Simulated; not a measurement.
# AuLa, HSE06: a self-consistent calculation at fixed positions

Program: an electronic-structure code (development build), plane waves with its own PAW datasets. The cell is a known structure type with other elements put in, at an estimated volume. It was generated, and needn't be a real material.

## Input

Lengths are in Å, energies in eV and positions fractional. Keys for the starting density, mixing and convergence are left out.

```yaml
crystal:
  lattice:
    - [0.0, 2.853429, 2.853429]
    - [2.853429, 0.0, 2.853429]
    - [2.853429, 2.853429, 0.0]
  atoms:
    - { symbol: Au, position: [0.5, 0.5, 0.5] }
    - { symbol: La, position: [0.0, 0.0, 0.0] }
kpoints:
  mp_grid: { grid: [3, 3, 3], shift: [0, 0, 0] }
magnetization:
  spin_polarized: false
scf:
  occupations: { method: fermi_dirac }
hamiltonian:
  pseudopotentials: { kind: paw }
  xc: hse06
basis:
  ecutwfc: 420
```

## Result

The hybrid ran on the mesh above. Its free energy and density were then corrected to a 6×6×6 mesh, by adding the change that a PBE run showed between the two meshes.

- Free energy: -19407.1666 eV per cell, -9703.5833 eV per atom (its zero depends on the PAW datasets)
- Valence electrons: 30
- k-points at the start of the run: 4
- Spin: not polarised

Electrons near each atom are the smooth valence density's integral over a sphere (radii in Å: Au 1.40, La 1.40). The spheres may overlap, only waves up to 11 Å⁻¹ are summed, and the values aren't ionic charges.

| Atom | Electrons |
|---|---|
| Au 1 | 18.20 |
| La 2 | 8.40 |

Long-wave Fourier components of the smooth valence density, as its integral over the cell times exp(-iG·r), in electrons:

| h k l | d, Å | Re | Im |
|---|---|---|---|
| 1 1 1 | 3.295 | -8.03 | 0.00 |
| 0 0 1 | 3.295 | -8.03 | 0.00 |
| 0 1 0 | 3.295 | -8.03 | 0.00 |
| 1 0 0 | 3.295 | -8.03 | 0.00 |
| 0 1 1 | 2.853 | 14.8 | 0.00 |
| 1 0 1 | 2.853 | 14.8 | 0.00 |
| 1 1 0 | 2.853 | 14.8 | 0.00 |
| 1 1 2 | 2.018 | 8.55 | 0.00 |
| 1 2 1 | 2.018 | 8.55 | 0.00 |
| 1 -1 0 | 2.018 | 8.55 | 0.00 |
| 2 1 1 | 2.018 | 8.55 | 0.00 |
| 0 1 -1 | 2.018 | 8.55 | 0.00 |
| 1 0 -1 | 2.018 | 8.55 | 0.00 |
| 2 2 1 | 1.721 | -4.57 | 0.00 |

This state isn't known to be the ground state.
